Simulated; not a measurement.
# K2Pt2Hf2S6, PBE: a self-consistent calculation at fixed positions

Program: an electronic-structure code (development build), plane waves with its own PAW datasets. The cell is a known structure type with other elements put in, then strained and with its atoms displaced. It was generated, and needn't be a real material.

## Input

Lengths are in Å, energies in eV and positions fractional. Keys for the starting density, mixing and convergence are left out.

```yaml
crystal:
  lattice:
    - [3.61483, -0.027127, 0.021576]
    - [1.858541, -6.938454, -0.028247]
    - [-0.056688, -0.054417, -9.47118]
  atoms:
    - { symbol: K, position: [0.743338, 0.517732, 0.748157] }
    - { symbol: K, position: [0.261873, 0.489679, 0.251438] }
    - { symbol: Pt, position: [0.454867, 0.071718, 0.750129] }
    - { symbol: Pt, position: [0.542458, 0.925108, 0.248235] }
    - { symbol: Hf, position: [0.001609, 0.003702, 0.993978] }
    - { symbol: Hf, position: [0.009397, 0.994326, 0.499974] }
    - { symbol: S, position: [0.060638, 0.866064, 0.755123] }
    - { symbol: S, position: [0.935907, 0.127691, 0.251696] }
    - { symbol: S, position: [0.369134, 0.240945, 0.951676] }
    - { symbol: S, position: [0.61857, 0.750272, 0.453482] }
    - { symbol: S, position: [0.615252, 0.75262, 0.048996] }
    - { symbol: S, position: [0.378532, 0.24831, 0.54998] }
kpoints:
  mp_grid: { grid: [5, 3, 2], shift: [0.0, 0.0, 0.0] }
magnetization:
  spin_polarized: false
scf:
  occupations: { method: fermi_dirac }
  lower_state_search: "off"
hamiltonian:
  pseudopotentials: { kind: paw }
  xc: pbe
basis:
  ecutwfc: 420
```

## Result

- Free energy: -64988.4563 eV per cell, -5415.7047 eV per atom (its zero depends on the PAW datasets)
- Energy extrapolated to zero smearing: -64988.3533 eV per cell
- Valence electrons: 142
- k-points at the start of the run: 16
- Spin: not polarised

Electrons near each atom are the smooth valence density's integral over a sphere (radii in Å: K 1.40, Pt 1.40, Hf 1.40, S 1.32). The spheres may overlap, only waves up to 11 Å⁻¹ are summed, and the values aren't ionic charges.

| Atom | Electrons |
|---|---|
| K 1 | 7.88 |
| K 2 | 7.87 |
| Pt 3 | 17.54 |
| Pt 4 | 17.51 |
| Hf 5 | 24.22 |
| Hf 6 | 24.14 |
| S 7 | 5.78 |
| S 8 | 5.76 |
| S 9 | 5.68 |
| S 10 | 5.63 |
| S 11 | 5.62 |
| S 12 | 5.61 |

Long-wave Fourier components of the smooth valence density, as its integral over the cell times exp(-iG·r), in electrons:

| h k l | d, Å | Re | Im |
|---|---|---|---|
| 0 0 1 | 9.470 | 0.13 | 1.02 |
| 0 1 0 | 6.924 | 68.3 | 1.09 |
| 0 1 1 | 5.620 | 11.9 | -0.17 |
| 0 1 -1 | 5.559 | -10.5 | -2.08 |
| 0 0 2 | 4.735 | 6.34 | 1.49 |
| 0 1 2 | 3.930 | 24.0 | 1.34 |
| 0 1 -2 | 3.888 | 23.7 | -1.90 |
| 1 1 0 | 3.510 | 10.1 | -1.75 |
| 1 0 0 | 3.484 | 10.2 | -1.72 |
| 0 2 0 | 3.462 | 49.9 | -0.11 |
| 1 1 -1 | 3.301 | -1.75 | -0.32 |
| 1 0 -1 | 3.286 | -0.31 | -0.32 |
| 1 1 1 | 3.282 | 1.20 | -0.39 |
| 0 2 1 | 3.264 | 14.6 | -1.42 |

This state isn't known to be the ground state.
